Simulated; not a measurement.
# Na2C4Ag2N4Ru, PBE: a self-consistent calculation at fixed positions

Program: an electronic-structure code (development build), plane waves with its own PAW datasets. The cell is a crystal's, with a point defect. It was generated, and needn't be a real material.

## Input

Lengths are in Å, energies in eV and positions fractional. Keys for the starting density, mixing and convergence are left out.

```yaml
crystal:
  lattice:
    - [0.000197, 3.913953, -0.000364]
    - [3.46766, -1.956802, -0.000574]
    - [0.6588, 0.001734, -18.292907]
  atoms:
    - { symbol: Na, position: [0.973603, 0.003394, 0.250166] }
    - { symbol: Na, position: [0.047141, 0.005967, 0.751082] }
    - { symbol: C, position: [0.792965, 0.381811, 0.890763] }
    - { symbol: C, position: [0.4113, 0.62644, 0.610025] }
    - { symbol: C, position: [0.192712, 0.61105, 0.110958] }
    - { symbol: C, position: [0.58346, 0.38568, 0.38929] }
    - { symbol: Ag, position: [0.484908, 0.490276, 0.500354] }
    - { symbol: Ag, position: [0.987711, 0.495705, 0.001539] }
    - { symbol: "N", position: [0.696945, 0.323316, 0.828458] }
    - { symbol: "N", position: [0.377249, 0.675483, 0.673612] }
    - { symbol: "N", position: [0.307667, 0.673716, 0.170433] }
    - { symbol: "N", position: [0.622237, 0.316433, 0.327494] }
    - { symbol: Ru, position: [0.627397, 0.281474, 0.124585] }
kpoints:
  mp_grid: { grid: [5, 5, 1], shift: [0.0, 0.5, 0.5] }
magnetization:
  spin_polarized: false
scf:
  occupations: { method: fermi_dirac }
  lower_state_search: "off"
hamiltonian:
  pseudopotentials: { kind: paw }
  xc: pbe
basis:
  ecutwfc: 420
```

## Result

- Free energy: -26567.2338 eV per cell, -2043.6334 eV per atom (its zero depends on the PAW datasets)
- Energy extrapolated to zero smearing: -26567.1682 eV per cell
- Valence electrons: 108
- k-points at the start of the run: 13
- Spin: not polarised

Electrons near each atom are the smooth valence density's integral over a sphere (radii in Å: Na 1.40, C 1.06, Ag 1.40, N 1.02, Ru 1.40). The spheres may overlap, only waves up to 11 Å⁻¹ are summed, and the values aren't ionic charges.

| Atom | Electrons |
|---|---|
| Na 1 | 8.21 |
| Na 2 | 8.16 |
| C 3 | 4.43 |
| C 4 | 4.39 |
| C 5 | 4.88 |
| C 6 | 4.40 |
| Ag 7 | 18.03 |
| Ag 8 | 18.15 |
| N 9 | 5.23 |
| N 10 | 5.20 |
| N 11 | 5.39 |
| N 12 | 5.22 |
| Ru 13 | 15.16 |

Long-wave Fourier components of the smooth valence density, as its integral over the cell times exp(-iG·r), in electrons:

| h k l | d, Å | Re | Im |
|---|---|---|---|
| 0 0 1 | 18.293 | 11.3 | -11.2 |
| 0 0 2 | 9.146 | 11.1 | -15.3 |
| 0 0 3 | 6.098 | -9.87 | -10.4 |
| 0 0 4 | 4.573 | 16.0 | -1.14 |
| 0 0 5 | 3.659 | -8.21 | 7.48 |
| 0 1 0 | 3.466 | -30.1 | -12.4 |
| 0 1 1 | 3.428 | -9.29 | -5.57 |
| 1 0 0 | 3.408 | -4.59 | 6.73 |
| 1 -1 0 | 3.408 | -3.07 | -9.39 |
| 0 1 -1 | 3.383 | 5.84 | -8.80 |
| 1 0 1 | 3.361 | 33.4 | 12.7 |
| 1 -1 -1 | 3.361 | -31.2 | -11.7 |
| 1 0 -1 | 3.340 | 22.0 | 3.14 |
| 1 -1 1 | 3.340 | -42.9 | -3.19 |

This state isn't known to be the ground state.
